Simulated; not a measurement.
# Nd4Au2Ga4O2, PBE: a self-consistent calculation at fixed positions

Program: an electronic-structure code (development build), plane waves with its own PAW datasets. The cell is a known structure type with other elements put in, then strained and with its atoms displaced. It was generated, and needn't be a real material.

## Input

Lengths are in Å, energies in eV and positions fractional. Keys for the starting density, mixing and convergence are left out.

```yaml
crystal:
  lattice:
    - [-0.005369, 4.224909, 0.001823]
    - [7.534781, -2.122035, -0.007445]
    - [-0.995973, 2.110495, -7.492267]
  atoms:
    - { symbol: Nd, position: [0.078847, 0.9486, 0.672997] }
    - { symbol: Nd, position: [0.944713, 0.097796, 0.325585] }
    - { symbol: Nd, position: [0.193945, 0.606863, 0.270497] }
    - { symbol: Nd, position: [0.824869, 0.385661, 0.733493] }
    - { symbol: Au, position: [0.342345, 0.722127, 0.850317] }
    - { symbol: Au, position: [0.569029, 0.30855, 0.120342] }
    - { symbol: Ga, position: [0.149167, 0.290068, 0.970952] }
    - { symbol: Ga, position: [0.8534, 0.745305, 0.040462] }
    - { symbol: Ga, position: [0.544769, 0.617628, 0.490388] }
    - { symbol: Ga, position: [0.45009, 0.343899, 0.472497] }
    - { symbol: O, position: [0.259178, 0.916371, 0.393454] }
    - { symbol: O, position: [0.754919, 0.114048, 0.611433] }
kpoints:
  mp_grid: { grid: [5, 3, 3], shift: [0.0, 0.0, 0.5] }
magnetization:
  spin_polarized: false
scf:
  occupations: { method: fermi_dirac }
  lower_state_search: "off"
hamiltonian:
  pseudopotentials: { kind: paw }
  xc: pbe
basis:
  ecutwfc: 420
```

## Result

- Free energy: -71890.1094 eV per cell, -5990.8424 eV per atom (its zero depends on the PAW datasets)
- Energy extrapolated to zero smearing: -71889.0619 eV per cell
- Valence electrons: 158
- k-points at the start of the run: 23
- Spin: not polarised

Electrons near each atom are the smooth valence density's integral over a sphere (radii in Å: Nd 1.40, Au 1.40, Ga 1.40, O 0.95). The spheres may overlap, only waves up to 11 Å⁻¹ are summed, and the values aren't ionic charges.

| Atom | Electrons |
|---|---|
| Nd 1 | 11.67 |
| Nd 2 | 11.69 |
| Nd 3 | 11.69 |
| Nd 4 | 11.72 |
| Au 5 | 18.01 |
| Au 6 | 18.13 |
| Ga 7 | 12.41 |
| Ga 8 | 12.29 |
| Ga 9 | 12.57 |
| Ga 10 | 12.61 |
| O 11 | 5.65 |
| O 12 | 5.72 |

Long-wave Fourier components of the smooth valence density, as its integral over the cell times exp(-iG·r), in electrons:

| h k l | d, Å | Re | Im |
|---|---|---|---|
| 0 0 1 | 7.494 | -0.32 | -1.43 |
| 0 1 0 | 7.468 | -16.4 | -5.12 |
| 0 1 -1 | 5.673 | 2.31 | -2.20 |
| 0 1 1 | 4.975 | -17.7 | 5.88 |
| 1 -1 1 | 3.961 | -15.5 | -12.2 |
| 1 0 0 | 3.958 | -5.49 | -8.03 |
| 1 -1 0 | 3.892 | 10.1 | -2.98 |
| 1 0 1 | 3.886 | 10.8 | 3.46 |
| 0 0 2 | 3.747 | 10.8 | 3.07 |
| 0 2 0 | 3.734 | -29.6 | 4.82 |
| 0 1 -2 | 3.539 | 7.60 | -2.89 |
| 0 2 -1 | 3.531 | -26.0 | 10.9 |
| 1 -1 2 | 3.210 | 8.39 | -10.9 |
| 1 0 -1 | 3.210 | 8.82 | -6.12 |

This state isn't known to be the ground state.
